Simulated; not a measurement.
# Zr8O16, PBE +U: a self-consistent calculation at fixed positions

Program: an electronic-structure code (development build), plane waves with its own PAW datasets. The cell is a crystal's, with a point defect. It was generated, and needn't be a real material.

## Input

Lengths are in Å, energies in eV and positions fractional. Keys for the starting density, mixing and convergence are left out.

```yaml
crystal:
  lattice:
    - [0.0, 5.15272466, 5.15272466]
    - [5.15272466, 0.0, 5.15272466]
    - [5.15272466, 5.15272466, 0.0]
  atoms:
    - { symbol: Zr, position: [0.006456511, 0.006456511, 0.006456511] }
    - { symbol: Zr, position: [0.006456511, 0.006456511, 0.480630468] }
    - { symbol: Zr, position: [0.006456511, 0.480630468, 0.006456511] }
    - { symbol: Zr, position: [0.0, 0.5, 0.5] }
    - { symbol: Zr, position: [0.480630468, 0.006456511, 0.006456511] }
    - { symbol: Zr, position: [0.5, 0.0, 0.5] }
    - { symbol: Zr, position: [0.5, 0.5, 0.0] }
    - { symbol: Zr, position: [0.5, 0.5, 0.5] }
    - { symbol: O, position: [0.125, 0.125, 0.125] }
    - { symbol: O, position: [0.125, 0.125, 0.625] }
    - { symbol: O, position: [0.125, 0.625, 0.125] }
    - { symbol: O, position: [0.125, 0.625, 0.625] }
    - { symbol: O, position: [0.625, 0.125, 0.125] }
    - { symbol: O, position: [0.625, 0.125, 0.625] }
    - { symbol: O, position: [0.625, 0.625, 0.125] }
    - { symbol: O, position: [0.625, 0.625, 0.625] }
    - { symbol: O, position: [0.375, 0.375, 0.375] }
    - { symbol: O, position: [0.375, 0.375, 0.875] }
    - { symbol: O, position: [0.375, 0.875, 0.375] }
    - { symbol: O, position: [0.375, 0.875, 0.875] }
    - { symbol: O, position: [0.875, 0.375, 0.375] }
    - { symbol: O, position: [0.875, 0.375, 0.875] }
    - { symbol: O, position: [0.875, 0.875, 0.375] }
    - { symbol: O, position: [0.875, 0.875, 0.875], spin: 1.0 }
kpoints:
  mp_grid: { grid: [3, 3, 3], shift: [0.0, 0.0, 0.0] }
magnetization:
  spin_polarized: true
scf:
  occupations: { method: gaussian, width: 0.0844 }
hamiltonian:
  pseudopotentials: { kind: paw }
  xc: pbe
  hubbard:
    projectors: all-electron-ortho-atomic
    sites: [{ species: O, l: p, u_eff: 6.94 }]
basis:
  ecutwfc: 420
total_charge: 1
```

## Result

- Free energy: -42556.4914 eV per cell, -1773.1871 eV per atom (its zero depends on the PAW datasets)
- Energy extrapolated to zero smearing: -42556.4914 eV per cell
- Valence electrons: 191
- k-points at the start of the run: 14 (the crystal's symmetry wasn't imposed)
- Spin: collinear
- Total spin moment of the cell: about 1.0 μB

Electrons near each atom are the smooth valence density's integral over a sphere (radii in Å: Zr 1.40, O 0.95). The spheres may overlap, only waves up to 11 Å⁻¹ are summed, and the values aren't ionic charges. The spin moments are the program's own, from other spheres that don't overlap.

| Atom | Electrons | Spin moment, μB |
|---|---|---|
| Zr 1 | 9.89 | 0.00 |
| Zr 2 | 9.89 | 0.00 |
| Zr 3 | 9.89 | 0.00 |
| Zr 4 | 9.84 | 0.00 |
| Zr 5 | 9.89 | 0.00 |
| Zr 6 | 9.84 | 0.00 |
| Zr 7 | 9.84 | 0.00 |
| Zr 8 | 9.84 | 0.00 |
| O 9 | 5.96 | 0.01 |
| O 10 | 5.83 | 0.07 |
| O 11 | 5.84 | 0.00 |
| O 12 | 5.84 | 0.00 |
| O 13 | 5.84 | 0.00 |
| O 14 | 5.84 | 0.00 |
| O 15 | 5.83 | 0.07 |
| O 16 | 5.85 | 0.00 |
| O 17 | 5.85 | 0.01 |
| O 18 | 5.87 | 0.00 |
| O 19 | 5.87 | 0.00 |
| O 20 | 5.87 | 0.00 |
| O 21 | 5.87 | 0.00 |
| O 22 | 5.87 | 0.00 |
| O 23 | 5.87 | 0.00 |
| O 24 | 5.56 | 0.80 |

Long-wave Fourier components of the smooth valence density, as its integral over the cell times exp(-iG·r), in electrons:

| h k l | d, Å | Re | Im |
|---|---|---|---|
| 0 0 1 | 5.950 | -0.15 | -2.35 |
| 0 1 0 | 5.950 | -0.15 | -2.35 |
| 1 0 0 | 5.950 | -0.15 | -2.35 |
| 1 1 1 | 5.950 | 0.15 | -2.35 |
| 0 1 1 | 5.153 | 0.00 | -3.00 |
| 1 0 1 | 5.153 | 0.00 | -3.00 |
| 1 1 0 | 5.153 | 0.00 | -2.86 |
| 0 1 -1 | 3.643 | -0.05 | 0.00 |
| 1 0 -1 | 3.643 | -0.05 | 0.00 |
| 1 1 2 | 3.643 | 0.20 | 0.00 |
| 1 2 1 | 3.643 | 0.05 | 0.00 |
| 1 -1 0 | 3.643 | -0.20 | 0.00 |
| 2 1 1 | 3.643 | 0.05 | 0.00 |
| 0 1 2 | 3.107 | 0.02 | -0.67 |

This state isn't known to be the ground state.
